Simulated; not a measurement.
# Lu2Co4, r2SCAN: a self-consistent calculation at fixed positions

Program: an electronic-structure code (development build), plane waves with its own PAW datasets. The cell is a known structure type with other elements put in, then strained and with its atoms displaced. It was generated, and needn't be a real material.

## Input

Lengths are in Å, energies in eV and positions fractional. Keys for the starting density, mixing and convergence are left out.

```yaml
crystal:
  lattice:
    - [-0.03205, 3.614714, 3.687319]
    - [3.483898, 0.009979, 3.64529]
    - [3.523252, 3.612039, -0.029376]
  atoms:
    - { symbol: Lu, position: [0.991542, 0.966852, 0.009376] }
    - { symbol: Lu, position: [0.272268, 0.208178, 0.251285] }
    - { symbol: Co, position: [0.641917, 0.625979, 0.605914] }
    - { symbol: Co, position: [0.144381, 0.601998, 0.633635] }
    - { symbol: Co, position: [0.610581, 0.692724, 0.103033] }
    - { symbol: Co, position: [0.631555, 0.14092, 0.598841] }
kpoints:
  mp_grid: { grid: [4, 5, 4], shift: [0.0, 0.0, 0.0] }
magnetization:
  spin_polarized: false
scf:
  occupations: { method: tetrahedron }
  lower_state_search: "off"
hamiltonian:
  pseudopotentials: { kind: paw }
  xc: r2scan
basis:
  ecutwfc: 500
```

## Result

- Free energy: -50012.8867 eV per cell, -8335.4811 eV per atom (its zero depends on the PAW datasets)
- Valence electrons: 118
- k-points at the start of the run: 42
- Spin: not polarised

Electrons near each atom are the smooth valence density's integral over a sphere (radii in Å: Lu 1.40, Co 1.39). The spheres may overlap, only waves up to 11 Å⁻¹ are summed, and the values aren't ionic charges.

| Atom | Electrons |
|---|---|
| Lu 1 | 23.01 |
| Lu 2 | 23.09 |
| Co 3 | 16.76 |
| Co 4 | 16.73 |
| Co 5 | 16.85 |
| Co 6 | 16.76 |

Long-wave Fourier components of the smooth valence density, as the integral over the cell of the density times exp(-iG·r), in electrons:

| h k l | d, Å | Re | Im |
|---|---|---|---|
| 1 0 0 | 4.188 | -3.80 | 0.89 |
| 0 0 1 | 4.184 | -1.33 | -1.96 |
| 1 1 1 | 4.138 | -5.02 | 5.97 |
| 0 1 0 | 4.123 | 7.24 | 6.03 |
| 1 1 0 | 3.680 | -5.01 | 3.31 |
| 1 0 1 | 3.608 | 1.37 | 2.23 |
| 0 1 1 | 3.519 | 6.17 | -2.38 |
| 2 1 1 | 2.581 | 30.7 | 5.03 |
| 0 1 -1 | 2.572 | 31.8 | 18.3 |
| 1 0 -1 | 2.569 | 30.2 | -3.93 |
| 1 1 2 | 2.522 | 30.2 | 4.20 |
| 1 2 1 | 2.519 | 26.0 | 7.25 |
| 1 -1 0 | 2.517 | 28.0 | -1.53 |
| 2 1 0 | 2.220 | 30.6 | 29.8 |

This state isn't known to be the ground state. Spin polarisation was switched off, and a magnetic state may lie much lower.
